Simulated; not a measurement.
# OsO6YSr2, a composed functional: a self-consistent calculation at fixed positions

Program: an electronic-structure code (development build), plane waves with its own PAW datasets. The cell is a known structure type with other elements put in, at an estimated volume. It was generated, and needn't be a real material.

## Input

Lengths are in Å, energies in eV and positions fractional. Keys for the starting density, mixing and convergence are left out.

```yaml
crystal:
  lattice:
    - [0.0, 4.093774, 4.093774]
    - [4.093774, 0.0, 4.093774]
    - [4.093774, 4.093774, 0.0]
  atoms:
    - { symbol: Os, position: [0.0, 0.0, 0.0] }
    - { symbol: O, position: [0.75, 0.25, 0.25] }
    - { symbol: O, position: [0.25, 0.75, 0.25] }
    - { symbol: O, position: [0.25, 0.75, 0.75] }
    - { symbol: O, position: [0.75, 0.25, 0.75] }
    - { symbol: O, position: [0.25, 0.25, 0.75] }
    - { symbol: O, position: [0.75, 0.75, 0.25] }
    - { symbol: "Y", position: [0.5, 0.5, 0.5] }
    - { symbol: Sr, position: [0.25, 0.25, 0.25] }
    - { symbol: Sr, position: [0.75, 0.75, 0.75] }
kpoints:
  mp_grid: { grid: [4, 4, 4], shift: [0.0, 0.0, 0.0] }
magnetization:
  spin_polarized: false
scf:
  occupations: { method: fermi_dirac, width: 0.0151 }
  lower_state_search: "off"
hamiltonian:
  pseudopotentials: { kind: paw }
  xc:
    exchange: { pbe: { weight: 1.0, kappa: 0.797, mu: 0.2349 } }
    correlation: lda
basis:
  ecutwfc: 420
```

## Result

- Free energy: -26056.5590 eV per cell, -2605.6559 eV per atom (its zero depends on the PAW datasets)
- Energy extrapolated to zero smearing: -26056.5544 eV per cell
- Valence electrons: 83
- k-points at the start of the run: 8
- Spin: not polarised

Electrons near each atom are the smooth valence density's integral over a sphere (radii in Å: Os 1.40, O 0.95, Y 1.40, Sr 1.40). The spheres may overlap, only waves up to 11 Å⁻¹ are summed, and the values aren't ionic charges.

| Atom | Electrons |
|---|---|
| Os 1 | 14.99 |
| O 2 | 5.75 |
| O 3 | 5.75 |
| O 4 | 5.75 |
| O 5 | 5.75 |
| O 6 | 5.75 |
| O 7 | 5.75 |
| Y 8 | 9.95 |
| Sr 9 | 7.98 |
| Sr 10 | 7.98 |

Long-wave Fourier components of the smooth valence density, as its integral over the cell times exp(-iG·r), in electrons:

| h k l | d, Å | Re | Im |
|---|---|---|---|
| 0 0 1 | 4.727 | 4.38 | 0.00 |
| 0 1 0 | 4.727 | 4.38 | 0.00 |
| 1 0 0 | 4.727 | 4.38 | 0.00 |
| 1 1 1 | 4.727 | 4.38 | 0.00 |
| 0 1 1 | 4.094 | 16.6 | 0.00 |
| 1 0 1 | 4.094 | 16.6 | 0.00 |
| 1 1 0 | 4.094 | 16.6 | 0.00 |
| 0 1 -1 | 2.895 | 13.7 | 0.00 |
| 1 0 -1 | 2.895 | 13.7 | 0.00 |
| 1 1 2 | 2.895 | 13.7 | 0.00 |
| 1 2 1 | 2.895 | 13.7 | 0.00 |
| 1 -1 0 | 2.895 | 13.7 | 0.00 |
| 2 1 1 | 2.895 | 13.7 | 0.00 |
| 0 1 2 | 2.469 | 2.94 | 0.00 |

This state isn't known to be the ground state.
